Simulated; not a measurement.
# Hg2GeSe4F6CdSn, PBE: a self-consistent calculation at fixed positions

Program: an electronic-structure code (development build), plane waves with its own PAW datasets. The cell is a stack of two films. It was generated, and needn't be a real material.

## Input

Lengths are in Å, energies in eV and positions fractional. Keys for the starting density, mixing and convergence are left out.

```yaml
crystal:
  lattice:
    - [6.149842, 0.015337, -0.024274]
    - [-2.499476, 4.847285, 0.003698]
    - [-0.040168, -0.012856, 10.38267]
  atoms:
    - { symbol: Hg, position: [0.758323, 0.313002, 0.38675] }
    - { symbol: Hg, position: [0.359243, 0.593349, 0.523371] }
    - { symbol: Ge, position: [0.569858, 0.70751, 0.082227] }
    - { symbol: Se, position: [0.060238, 0.770032, 0.458037] }
    - { symbol: Se, position: [0.444424, 0.416618, 0.285113] }
    - { symbol: Se, position: [0.859856, 0.062068, 0.164553] }
    - { symbol: Se, position: [0.273579, 0.848085, 0.060883] }
    - { symbol: F, position: [0.705827, 0.555082, 0.64201] }
    - { symbol: F, position: [0.293366, 0.772692, 0.649119] }
    - { symbol: F, position: [0.100817, 0.151839, 0.652298] }
    - { symbol: F, position: [0.684892, 0.738429, 0.846619] }
    - { symbol: F, position: [0.066321, 0.529776, 0.846753] }
    - { symbol: F, position: [0.282745, 0.14148, 0.836594] }
    - { symbol: Cd, position: [0.699966, 0.139832, 0.74133] }
    - { symbol: Sn, position: [0.989001, 0.785798, 0.939498] }
kpoints:
  mp_grid: { grid: [4, 4, 2], shift: [0.0, 0.5, 0.5] }
magnetization:
  spin_polarized: false
scf:
  occupations: { method: fermi_dirac }
  lower_state_search: "off"
hamiltonian:
  pseudopotentials: { kind: paw }
  xc: pbe
basis:
  ecutwfc: 420
```

## Result

- Free energy: -72915.8571 eV per cell, -4861.0571 eV per atom (its zero depends on the PAW datasets)
- Energy extrapolated to zero smearing: -72915.7347 eV per cell
- Valence electrons: 194
- k-points at the start of the run: 16
- Spin: not polarised

Electrons near each atom are the smooth valence density's integral over a sphere (radii in Å: Hg 1.40, Ge 1.40, Se 1.40, F 0.96, Cd 1.40, Sn 1.40). The spheres may overlap, only waves up to 11 Å⁻¹ are summed, and the values aren't ionic charges.

| Atom | Electrons |
|---|---|
| Hg 1 | 18.63 |
| Hg 2 | 18.95 |
| Ge 3 | 13.28 |
| Se 4 | 14.84 |
| Se 5 | 14.98 |
| Se 6 | 15.14 |
| Se 7 | 15.58 |
| F 8 | 6.59 |
| F 9 | 6.81 |
| F 10 | 6.57 |
| F 11 | 6.67 |
| F 12 | 6.71 |
| F 13 | 6.62 |
| Cd 14 | 18.27 |
| Sn 15 | 12.88 |

Long-wave Fourier components of the smooth valence density, as its integral over the cell times exp(-iG·r), in electrons:

| h k l | d, Å | Re | Im |
|---|---|---|---|
| 0 0 1 | 10.382 | -7.54 | 3.42 |
| 1 0 0 | 5.473 | -4.33 | 6.01 |
| 0 0 2 | 5.191 | 5.30 | -2.56 |
| 1 -1 0 | 4.909 | -9.14 | 2.99 |
| 1 0 -1 | 4.858 | 0.98 | -4.07 |
| 0 1 0 | 4.854 | -3.80 | 21.3 |
| 1 0 1 | 4.825 | 7.20 | 11.0 |
| 1 -1 -1 | 4.446 | 8.66 | 13.5 |
| 1 -1 1 | 4.430 | 13.2 | -11.0 |
| 0 1 -1 | 4.401 | 34.2 | 8.88 |
| 0 1 1 | 4.393 | 25.9 | 26.9 |
| 1 0 -2 | 3.782 | 21.0 | -44.4 |
| 1 0 2 | 3.751 | 2.58 | -16.0 |
| 1 -1 -2 | 3.575 | -40.8 | -2.98 |

This state isn't known to be the ground state.
